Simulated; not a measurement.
# K2Pd2In8, a composed functional: a self-consistent calculation at fixed positions

Program: an electronic-structure code (development build), plane waves with its own PAW datasets. The cell is a known structure type with other elements put in, then strained and with its atoms displaced. It was generated, and needn't be a real material.

## Input

Lengths are in Å, energies in eV and positions fractional. Keys for the starting density, mixing and convergence are left out.

```yaml
crystal:
  lattice:
    - [4.620406, 0.056437, 0.070439]
    - [2.20582, -8.551516, -0.129439]
    - [-0.115353, -0.145793, -7.621917]
  atoms:
    - { symbol: K, position: [0.419226, 0.257124, 0.76166] }
    - { symbol: K, position: [0.558502, 0.760715, 0.27475] }
    - { symbol: Pd, position: [0.679182, 0.558434, 0.73232] }
    - { symbol: Pd, position: [0.256572, 0.47595, 0.239223] }
    - { symbol: In, position: [0.183244, 0.637957, 0.954842] }
    - { symbol: In, position: [0.870521, 0.336491, 0.469176] }
    - { symbol: In, position: [0.811229, 0.356281, 0.056379] }
    - { symbol: In, position: [0.163915, 0.637368, 0.531285] }
    - { symbol: In, position: [0.556598, 0.889247, 0.777012] }
    - { symbol: In, position: [0.468652, 0.153993, 0.270508] }
    - { symbol: In, position: [0.976214, 0.998558, 0.980229] }
    - { symbol: In, position: [0.99934, 0.003251, 0.461845] }
kpoints:
  mp_grid: { grid: [4, 2, 3], shift: [0.0, 0.0, 0.0] }
magnetization:
  spin_polarized: false
scf:
  occupations: { method: fermi_dirac, width: 0.0123 }
  lower_state_search: "off"
hamiltonian:
  pseudopotentials: { kind: paw }
  xc: { exchange: r2scan, correlation: pbe }
basis:
  ecutwfc: 500
```

## Result

- Free energy: -61949.3869 eV per cell, -5162.4489 eV per atom (its zero depends on the PAW datasets)
- Energy extrapolated to zero smearing: -61949.3851 eV per cell
- Valence electrons: 158
- k-points at the start of the run: 14
- Spin: not polarised

Electrons near each atom are the smooth valence density's integral over a sphere (radii in Å: K 1.40, Pd 1.40, In 1.40). The spheres may overlap, only waves up to 11 Å⁻¹ are summed, and the values aren't ionic charges.

| Atom | Electrons |
|---|---|
| K 1 | 7.94 |
| K 2 | 7.93 |
| Pd 3 | 17.28 |
| Pd 4 | 17.39 |
| In 5 | 11.46 |
| In 6 | 11.44 |
| In 7 | 11.41 |
| In 8 | 11.45 |
| In 9 | 11.40 |
| In 10 | 11.44 |
| In 11 | 11.41 |
| In 12 | 11.43 |

Long-wave Fourier components of the smooth valence density, as its integral over the cell times exp(-iG·r), in electrons:

| h k l | d, Å | Re | Im |
|---|---|---|---|
| 0 1 0 | 8.573 | -21.7 | -0.20 |
| 0 0 1 | 7.615 | -1.42 | -2.16 |
| 0 1 1 | 5.803 | -17.4 | 2.18 |
| 0 1 -1 | 5.590 | 18.6 | 0.07 |
| 1 0 0 | 4.486 | 1.46 | -0.40 |
| 1 1 0 | 4.433 | 11.9 | 5.00 |
| 0 2 0 | 4.287 | 19.5 | -4.86 |
| 1 0 -1 | 3.932 | 15.1 | 6.45 |
| 1 1 -1 | 3.863 | -14.9 | 5.54 |
| 0 0 2 | 3.808 | -7.91 | 8.53 |
| 1 0 1 | 3.801 | -20.9 | -5.73 |
| 1 1 1 | 3.800 | 19.2 | 3.58 |
| 0 2 1 | 3.797 | 8.18 | 6.45 |
| 0 2 -1 | 3.677 | -1.74 | 3.23 |

This state isn't known to be the ground state.
